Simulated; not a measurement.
# Ti2Pd2, PBEsol: a self-consistent calculation at fixed positions

Program: an electronic-structure code (development build), plane waves with its own PAW datasets. The cell is a known structure type with other elements put in, at an estimated volume. It was generated, and needn't be a real material.

## Input

Lengths are in Å, energies in eV and positions fractional. Keys for the starting density, mixing and convergence are left out.

```yaml
crystal:
  lattice:
    - [3.906528, 0.0, 0.0]
    - [0.0, 3.906528, 0.0]
    - [0.0, 0.0, 3.691695]
  atoms:
    - { symbol: Ti, position: [0.0, 0.5, 0.5] }
    - { symbol: Ti, position: [0.5, 0.0, 0.5] }
    - { symbol: Pd, position: [0.0, 0.0, 0.0] }
    - { symbol: Pd, position: [0.5, 0.5, 0.0] }
kpoints:
  mp_grid: { grid: [5, 5, 5], shift: [0.5, 0.5, 0.5] }
magnetization:
  spin_polarized: false
scf:
  occupations: { method: fermi_dirac }
  lower_state_search: "off"
hamiltonian:
  pseudopotentials: { kind: paw }
  xc: pbesol
basis:
  ecutwfc: 420
```

## Result

- Free energy: -18763.3168 eV per cell, -4690.8292 eV per atom (its zero depends on the PAW datasets)
- Energy extrapolated to zero smearing: -18763.2482 eV per cell
- Valence electrons: 60
- k-points at the start of the run: 18
- Spin: not polarised

Electrons near each atom are the smooth valence density's integral over a sphere (radii in Å: Ti 1.40, Pd 1.40). The spheres may overlap, only waves up to 11 Å⁻¹ are summed, and the values aren't ionic charges.

| Atom | Electrons |
|---|---|
| Ti 1 | 11.20 |
| Ti 2 | 11.20 |
| Pd 3 | 17.64 |
| Pd 4 | 17.64 |

Long-wave Fourier components of the smooth valence density, as its integral over the cell times exp(-iG·r), in electrons:

| h k l | d, Å | Re | Im |
|---|---|---|---|
| 0 0 1 | 3.692 | 9.76 | 0.00 |
| 1 1 0 | 2.762 | 8.09 | 0.00 |
| 1 -1 0 | 2.762 | 8.09 | 0.00 |
| 1 1 1 | 2.212 | 27.7 | 0.00 |
| 1 1 -1 | 2.212 | 27.7 | 0.00 |
| 1 -1 1 | 2.212 | 27.7 | 0.00 |
| 1 -1 -1 | 2.212 | 27.7 | 0.00 |
| 0 2 0 | 1.953 | 23.4 | 0.00 |
| 2 0 0 | 1.953 | 23.4 | 0.00 |
| 0 0 2 | 1.846 | 21.5 | 0.00 |
| 0 2 1 | 1.726 | 3.59 | 0.00 |
| 0 2 -1 | 1.726 | 3.59 | 0.00 |
| 2 0 1 | 1.726 | 3.59 | 0.00 |
| 2 0 -1 | 1.726 | 3.59 | 0.00 |

This state isn't known to be the ground state.
